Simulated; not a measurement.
# ZrIr3, r2SCAN: a self-consistent calculation at fixed positions

Program: an electronic-structure code (development build), plane waves with its own PAW datasets. The cell is strained, with displaced atoms. It was generated, and needn't be a real material.

## Input

Lengths are in Å, energies in eV and positions fractional. Keys for the starting density, mixing and convergence are left out.

```yaml
crystal:
  lattice:
    - [3.933866, 0.007492, -0.011521]
    - [0.007492, 4.014477, -0.015588]
    - [-0.011521, -0.015588, 3.97142]
  atoms:
    - { symbol: Zr, position: [0.041959, 0.983454, 0.03481] }
    - { symbol: Ir, position: [0.019931, 0.492067, 0.477773] }
    - { symbol: Ir, position: [0.53698, 0.94931, 0.558063] }
    - { symbol: Ir, position: [0.507551, 0.559685, 0.059339] }
kpoints:
  mp_grid: { grid: [5, 5, 5], shift: [0.5, 0.0, 0.0] }
magnetization:
  spin_polarized: false
scf:
  occupations: { method: cold, width: 0.0171 }
  lower_state_search: "off"
hamiltonian:
  pseudopotentials: { kind: paw }
  xc: r2scan
basis:
  ecutwfc: 500
```

## Result

- Free energy: -40042.9172 eV per cell, -10010.7293 eV per atom (its zero depends on the PAW datasets)
- Energy extrapolated to zero smearing: -40042.9171 eV per cell
- Valence electrons: 63
- k-points at the start of the run: 63
- Spin: not polarised

Electrons near each atom are the smooth valence density's integral over a sphere (radii in Å: Zr 1.40, Ir 1.40). The spheres may overlap, only waves up to 11 Å⁻¹ are summed, and the values aren't ionic charges.

| Atom | Electrons |
|---|---|
| Zr 1 | 10.45 |
| Ir 2 | 16.22 |
| Ir 3 | 16.26 |
| Ir 4 | 16.36 |

Long-wave Fourier components of the smooth valence density, as the integral over the cell of the density times exp(-iG·r), in electrons:

| h k l | d, Å | Re | Im |
|---|---|---|---|
| 0 1 0 | 4.014 | -4.38 | 8.70 |
| 0 0 1 | 3.971 | -4.72 | -3.52 |
| 1 0 0 | 3.934 | -4.58 | -0.15 |
| 0 1 -1 | 2.834 | -2.09 | -4.99 |
| 1 1 0 | 2.815 | -4.70 | -4.80 |
| 0 1 1 | 2.812 | -1.54 | 7.98 |
| 1 -1 0 | 2.804 | -3.21 | 7.52 |
| 1 0 -1 | 2.803 | -3.13 | 0.47 |
| 1 0 1 | 2.787 | -5.28 | -4.13 |
| 1 1 -1 | 2.307 | 24.7 | 1.47 |
| 1 -1 1 | 2.292 | 21.9 | -8.41 |
| 1 -1 -1 | 2.289 | 23.1 | 0.48 |
| 1 1 1 | 2.286 | 22.6 | -8.05 |
| 0 2 0 | 2.007 | 17.4 | 0.77 |

This state isn't known to be the ground state.
